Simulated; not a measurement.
# NaPOs3, a composed functional: a self-consistent calculation at fixed positions

Program: an electronic-structure code (development build), plane waves with its own PAW datasets. The cell is a known structure type with other elements put in, at an estimated volume. It was generated, and needn't be a real material.

## Input

Lengths are in Å, energies in eV and positions fractional. Keys for the starting density, mixing and convergence are left out.

```yaml
crystal:
  lattice:
    - [4.16080156, 0.0, 0.0]
    - [0.0, 4.16080156, 0.0]
    - [0.0, 0.0, 4.16080156]
  atoms:
    - { symbol: Na, position: [0.0, 0.0, 0.0] }
    - { symbol: P, position: [0.5, 0.5, 0.5] }
    - { symbol: Os, position: [0.5, 0.5, 0.0] }
    - { symbol: Os, position: [0.0, 0.5, 0.5] }
    - { symbol: Os, position: [0.5, 0.0, 0.5] }
kpoints:
  mp_grid: { grid: [4, 4, 4], shift: [0.0, 0.0, 0.0] }
magnetization:
  spin_polarized: false
scf:
  occupations: { method: fermi_dirac }
  lower_state_search: "off"
hamiltonian:
  pseudopotentials: { kind: paw }
  xc: { exchange: { b88: 0.5, pbe: 0.5 }, correlation: pbesol }
basis:
  ecutwfc: 420
```

## Result

- Free energy: -36499.2007 eV per cell, -7299.8401 eV per atom (its zero depends on the PAW datasets)
- Energy extrapolated to zero smearing: -36499.1189 eV per cell
- Valence electrons: 62
- k-points at the start of the run: 10
- Spin: not polarised

Electrons near each atom are the smooth valence density's integral over a sphere (radii in Å: Na 1.40, P 1.39, Os 1.40). The spheres may overlap, only waves up to 11 Å⁻¹ are summed, and the values aren't ionic charges.

| Atom | Electrons |
|---|---|
| Na 1 | 8.70 |
| P 2 | 8.38 |
| Os 3 | 15.36 |
| Os 4 | 15.36 |
| Os 5 | 15.36 |

Long-wave Fourier components of the smooth valence density, as its integral over the cell times exp(-iG·r), in electrons:

| h k l | d, Å | Re | Im |
|---|---|---|---|
| 0 0 1 | 4.161 | -7.15 | 0.00 |
| 0 1 0 | 4.161 | -7.15 | 0.00 |
| 1 0 0 | 4.161 | -7.15 | 0.00 |
| 0 1 1 | 2.942 | -0.53 | 0.00 |
| 0 1 -1 | 2.942 | -0.53 | 0.00 |
| 1 0 1 | 2.942 | -0.53 | 0.00 |
| 1 0 -1 | 2.942 | -0.53 | 0.00 |
| 1 1 0 | 2.942 | -0.53 | 0.00 |
| 1 -1 0 | 2.942 | -0.53 | 0.00 |
| 1 1 1 | 2.402 | 25.7 | 0.00 |
| 1 1 -1 | 2.402 | 25.7 | 0.00 |
| 1 -1 1 | 2.402 | 25.7 | 0.00 |
| 1 -1 -1 | 2.402 | 25.7 | 0.00 |
| 0 0 2 | 2.080 | 22.5 | 0.00 |

This state isn't known to be the ground state.
